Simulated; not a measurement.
# Tl3Se3As, revPBE: a self-consistent calculation at fixed positions

Program: an electronic-structure code (development build), plane waves with its own PAW datasets. The cell matches entry 1527527 of the Crystallography Open Database, at 0.994 times its volume per atom.

## Input

Lengths are in Å, energies in eV and positions fractional. Keys for the starting density, mixing and convergence are left out.

```yaml
crystal:
  lattice:
    - [4.924578, 2.843203, 2.359676]
    - [-4.924578, 2.843203, 2.359676]
    - [0.0, -5.686415, 2.359676]
  atoms:
    - { symbol: Tl, position: [0.2052, 0.2052, 0.5896] }
    - { symbol: Tl, position: [0.5896, 0.2052, 0.2052] }
    - { symbol: Tl, position: [0.2052, 0.5896, 0.2052] }
    - { symbol: Se, position: [0.6532, 0.6532, 0.0376] }
    - { symbol: Se, position: [0.0376, 0.6532, 0.6532] }
    - { symbol: Se, position: [0.6532, 0.0376, 0.6532] }
    - { symbol: As, position: [0.745, 0.745, 0.745] }
kpoints:
  mp_grid: { grid: [4, 4, 4], shift: [0.5, 0.5, 0.5] }
magnetization:
  spin_polarized: false
scf:
  occupations: { method: fermi_dirac }
  lower_state_search: "off"
hamiltonian:
  pseudopotentials: { kind: paw }
  xc: revpbe
basis:
  ecutwfc: 420
```

## Result

- Free energy: -55644.9439 eV per cell, -7949.2777 eV per atom (its zero depends on the PAW datasets)
- Energy extrapolated to zero smearing: -55644.9119 eV per cell
- Valence electrons: 102
- k-points at the start of the run: 10
- Spin: not polarised

Electrons near each atom are the smooth valence density's integral over a sphere (radii in Å: Tl 1.40, Se 1.40, As 1.40). The spheres may overlap, only waves up to 11 Å⁻¹ are summed, and the values aren't ionic charges.

| Atom | Electrons |
|---|---|
| Tl 1 | 11.18 |
| Tl 2 | 11.18 |
| Tl 3 | 11.18 |
| Se 4 | 15.11 |
| Se 5 | 15.11 |
| Se 6 | 15.11 |
| As 7 | 14.57 |

Long-wave Fourier components of the smooth valence density, as its integral over the cell times exp(-iG·r), in electrons:

| h k l | d, Å | Re | Im |
|---|---|---|---|
| 0 0 1 | 5.447 | -5.84 | 18.3 |
| 1 0 0 | 5.447 | -5.84 | 18.3 |
| 0 1 0 | 5.447 | -5.84 | 18.3 |
| 1 0 -1 | 4.925 | 0.86 | 0.00 |
| 0 1 -1 | 4.925 | 0.86 | 0.00 |
| 1 -1 0 | 4.925 | 0.86 | 0.00 |
| 1 1 -1 | 3.653 | 11.3 | 9.63 |
| 1 -1 -1 | 3.653 | 11.3 | -9.63 |
| 1 -1 1 | 3.653 | 11.3 | 9.63 |
| 0 1 1 | 3.269 | -25.0 | 20.3 |
| 1 0 1 | 3.269 | -25.0 | 20.3 |
| 1 1 0 | 3.269 | -25.0 | 20.3 |
| 1 0 -2 | 2.934 | -5.82 | -3.56 |
| 1 -2 0 | 2.934 | -5.82 | -3.56 |

This state isn't known to be the ground state.
